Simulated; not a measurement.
# Ce16As8, a composed functional: a self-consistent calculation at fixed positions

Program: an electronic-structure code (development build), plane waves with its own PAW datasets. The cell is disordered. It was generated, and needn't be a real material.

## Input

Lengths are in Å, energies in eV and positions fractional. Keys for the starting density, mixing and convergence are left out.

```yaml
crystal:
  lattice:
    - [10.527681, 0.133179, -0.782306]
    - [2.261513, 8.639675, -0.765277]
    - [-0.420258, -0.319623, 7.762364]
  atoms:
    - { symbol: Ce, position: [0.60199, 0.813908, 0.53239] }
    - { symbol: Ce, position: [0.93714, 0.291552, 0.947148] }
    - { symbol: Ce, position: [0.648079, 0.9445, 0.166555] }
    - { symbol: Ce, position: [0.741037, 0.506089, 0.251973] }
    - { symbol: Ce, position: [0.306123, 0.805181, 0.318118] }
    - { symbol: Ce, position: [0.085696, 0.419518, 0.657731] }
    - { symbol: Ce, position: [0.921785, 0.760293, 0.40089] }
    - { symbol: Ce, position: [0.048069, 0.071424, 0.478757] }
    - { symbol: Ce, position: [0.727557, 0.250002, 0.522599] }
    - { symbol: Ce, position: [0.349752, 0.162079, 0.276878] }
    - { symbol: Ce, position: [0.364757, 0.118069, 0.70307] }
    - { symbol: Ce, position: [0.789967, 0.998104, 0.824555] }
    - { symbol: Ce, position: [0.553102, 0.291588, 0.006768] }
    - { symbol: Ce, position: [0.106914, 0.788127, 0.783635] }
    - { symbol: Ce, position: [0.160215, 0.512429, 0.175703] }
    - { symbol: Ce, position: [0.65215, 0.558222, 0.828283] }
    - { symbol: As, position: [0.470049, 0.464473, 0.549331] }
    - { symbol: As, position: [0.424742, 0.621933, 0.020392] }
    - { symbol: As, position: [0.24235, 0.01337, 0.960125] }
    - { symbol: As, position: [0.458319, 0.851953, 0.900328] }
    - { symbol: As, position: [0.875092, 0.726315, 0.022373] }
    - { symbol: As, position: [0.042148, 0.860594, 0.140042] }
    - { symbol: As, position: [0.341636, 0.464496, 0.782342] }
    - { symbol: As, position: [0.85358, 0.669201, 0.710348] }
kpoints:
  mp_grid: { grid: [2, 2, 3], shift: [0.0, 0.5, 0.5] }
magnetization:
  spin_polarized: false
scf:
  occupations: { method: fermi_dirac }
  lower_state_search: "off"
hamiltonian:
  pseudopotentials: { kind: paw }
  xc: { exchange: { pbe: 0.46, rpbe: 0.54 }, correlation: pbesol }
basis:
  ecutwfc: 420
```

## Result

- Free energy: -144397.2013 eV per cell, -6016.5501 eV per atom (its zero depends on the PAW datasets)
- Energy extrapolated to zero smearing: -144395.4814 eV per cell
- Valence electrons: 312
- k-points at the start of the run: 6
- Spin: not polarised

Electrons near each atom are the smooth valence density's integral over a sphere (radii in Å: Ce 1.40, As 1.40). The spheres may overlap, only waves up to 11 Å⁻¹ are summed, and the values aren't ionic charges.

| Atom | Electrons |
|---|---|
| Ce 1 | 9.49 |
| Ce 2 | 9.39 |
| Ce 3 | 9.50 |
| Ce 4 | 9.44 |
| Ce 5 | 9.44 |
| Ce 6 | 9.46 |
| Ce 7 | 9.55 |
| Ce 8 | 9.42 |
| Ce 9 | 9.41 |
| Ce 10 | 9.42 |
| Ce 11 | 9.47 |
| Ce 12 | 9.51 |
| Ce 13 | 9.49 |
| Ce 14 | 9.44 |
| Ce 15 | 9.38 |
| Ce 16 | 9.56 |
| As 17 | 14.09 |
| As 18 | 14.31 |
| As 19 | 14.21 |
| As 20 | 14.26 |
| As 21 | 14.36 |
| As 22 | 14.29 |
| As 23 | 14.35 |
| As 24 | 14.42 |

Long-wave Fourier components of the smooth valence density, as its integral over the cell times exp(-iG·r), in electrons:

| h k l | d, Å | Re | Im |
|---|---|---|---|
| 1 0 0 | 10.119 | -10.0 | -4.24 |
| 0 1 0 | 8.579 | -6.53 | 43.5 |
| 0 0 1 | 7.670 | 35.5 | 26.6 |
| 1 1 0 | 7.574 | 0.51 | 7.10 |
| 1 0 -1 | 6.414 | -1.79 | 0.38 |
| 0 1 -1 | 6.054 | 2.78 | 40.0 |
| 1 1 -1 | 5.906 | 0.51 | 1.67 |
| 1 0 1 | 5.850 | -4.95 | -20.8 |
| 1 -1 0 | 5.845 | 27.0 | -26.6 |
| 0 1 1 | 5.432 | 15.3 | 6.44 |
| 2 0 0 | 5.059 | 9.99 | 29.1 |
| 1 1 1 | 4.988 | 4.39 | -13.8 |
| 2 1 0 | 4.950 | -20.5 | 2.06 |
| 1 -1 1 | 4.692 | -20.3 | 7.66 |

This state isn't known to be the ground state.
